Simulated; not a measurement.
# NaBr, r2SCAN: a self-consistent calculation at fixed positions

Program: an electronic-structure code (development build), plane waves with its own PAW datasets. The cell is disordered. It was generated, and needn't be a real material.

## Input

Lengths are in Å, energies in eV and positions fractional. Keys for the starting density, mixing and convergence are left out.

```yaml
crystal:
  lattice:
    - [4.294371, 0.511817, -0.151188]
    - [0.151279, 3.118423, -0.403535]
    - [0.281231, 0.850081, 4.087344]
  atoms:
    - { symbol: Na, position: [0.717249, 0.552307, 0.720362] }
    - { symbol: Br, position: [0.162338, 0.832029, 0.18282] }
kpoints:
  mp_grid: { grid: [4, 6, 4], shift: [0.5, 0.5, 0.0] }
magnetization:
  spin_polarized: false
scf:
  occupations: { method: fermi_dirac }
  lower_state_search: "off"
hamiltonian:
  pseudopotentials: { kind: paw }
  xc: r2scan
basis:
  ecutwfc: 500
```

## Result

- Free energy: -4284.0778 eV per cell, -2142.0389 eV per atom (its zero depends on the PAW datasets)
- Energy extrapolated to zero smearing: -4284.0778 eV per cell
- Valence electrons: 16
- k-points at the start of the run: 48
- Spin: not polarised

Electrons near each atom are the smooth valence density's integral over a sphere (radii in Å: Na 1.40, Br 1.40). The spheres may overlap, only waves up to 11 Å⁻¹ are summed, and the values aren't ionic charges.

| Atom | Electrons |
|---|---|
| Na 1 | 8.14 |
| Br 2 | 6.13 |

Long-wave Fourier components of the smooth valence density, as the integral over the cell of the density times exp(-iG·r), in electrons:

| h k l | d, Å | Re | Im |
|---|---|---|---|
| 1 0 0 | 4.261 | 0.98 | 3.24 |
| 0 0 1 | 4.167 | 0.54 | 3.03 |
| 0 1 0 | 3.095 | -4.87 | 4.89 |
| 1 0 1 | 3.047 | -7.82 | -4.98 |
| 1 0 -1 | 2.916 | 9.22 | 0.47 |
| 1 1 0 | 2.728 | 1.57 | -6.28 |
| 0 1 1 | 2.573 | 1.12 | -6.37 |
| 0 1 -1 | 2.404 | 2.01 | 6.58 |
| 1 1 1 | 2.384 | 6.71 | -1.04 |
| 1 -1 0 | 2.327 | 2.32 | -6.39 |
| 1 1 -1 | 2.193 | -5.01 | 2.81 |
| 2 0 0 | 2.130 | -5.57 | -3.12 |
| 0 0 2 | 2.083 | -5.72 | -2.67 |
| 1 -1 -1 | 2.058 | -4.63 | -2.56 |

This state isn't known to be the ground state.
